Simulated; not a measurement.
# Pb2CoTeO6, PBE: a self-consistent calculation at fixed positions

Program: an electronic-structure code (development build), plane waves with its own PAW datasets. The cell is strained, with displaced atoms. It was generated, and needn't be a real material.

## Input

Lengths are in Å, energies in eV and positions fractional. Keys for the starting density, mixing and convergence are left out.

```yaml
crystal:
  lattice:
    - [-2.890615, 2.744388, 4.14151]
    - [2.823272, -2.501912, 3.922368]
    - [2.922503, 2.533799, -3.970002]
  atoms:
    - { symbol: Pb, position: [0.2665, 0.732164, 0.513917] }
    - { symbol: Pb, position: [0.696347, 0.247795, 0.457908] }
    - { symbol: Co, position: [0.012335, 0.02467, 0.02539] }
    - { symbol: Te, position: [0.520744, 0.511308, 0.999681] }
    - { symbol: O, position: [0.237399, 0.263249, 0.509205] }
    - { symbol: O, position: [0.270221, 0.777268, 0.061141] }
    - { symbol: O, position: [0.735655, 0.735801, 0.436556] }
    - { symbol: O, position: [0.716202, 0.298134, 0.01382] }
    - { symbol: O, position: [0.285174, 0.283957, 0.030392] }
    - { symbol: O, position: [0.811819, 0.730112, 0.031152] }
kpoints:
  mp_grid: { grid: [4, 4, 5], shift: [0.0, 0.0, 0.0] }
magnetization:
  spin_polarized: false
scf:
  occupations: { method: cold, width: 0.0228 }
  lower_state_search: "off"
hamiltonian:
  pseudopotentials: { kind: paw }
  xc: pbe
basis:
  ecutwfc: 420
```

## Result

- Free energy: -39312.4875 eV per cell, -3931.2487 eV per atom (its zero depends on the PAW datasets)
- Energy extrapolated to zero smearing: -39312.4874 eV per cell
- Valence electrons: 97
- k-points at the start of the run: 42
- Spin: not polarised

Electrons near each atom are the smooth valence density's integral over a sphere (radii in Å: Pb 1.40, Co 1.39, Te 1.40, O 0.95). The spheres may overlap, only waves up to 11 Å⁻¹ are summed, and the values aren't ionic charges.

| Atom | Electrons |
|---|---|
| Pb 1 | 11.84 |
| Pb 2 | 11.89 |
| Co 3 | 16.79 |
| Te 4 | 16.69 |
| O 5 | 5.75 |
| O 6 | 5.66 |
| O 7 | 5.90 |
| O 8 | 6.12 |
| O 9 | 5.72 |
| O 10 | 5.71 |

Long-wave Fourier components of the smooth valence density, as its integral over the cell times exp(-iG·r), in electrons:

| h k l | d, Å | Re | Im |
|---|---|---|---|
| 1 0 -1 | 4.715 | 1.74 | 2.78 |
| 0 1 0 | 4.639 | -2.04 | -1.21 |
| 1 0 0 | 4.542 | -2.78 | -0.40 |
| 0 1 -1 | 4.288 | 1.60 | 0.77 |
| 1 1 -1 | 4.025 | 16.5 | -3.84 |
| 0 0 1 | 3.908 | 16.6 | -9.75 |
| 1 -1 0 | 3.860 | 17.1 | -4.95 |
| 1 -1 -1 | 2.872 | 27.4 | -2.27 |
| 2 0 -1 | 2.870 | 26.8 | 0.42 |
| 1 1 0 | 2.854 | 25.9 | -1.63 |
| 1 1 -2 | 2.756 | 25.5 | 3.35 |
| 0 2 -1 | 2.709 | 25.4 | -2.75 |
| 1 -1 1 | 2.635 | 22.9 | -5.76 |
| 2 1 -1 | 2.454 | 6.27 | 1.37 |

This state isn't known to be the ground state.
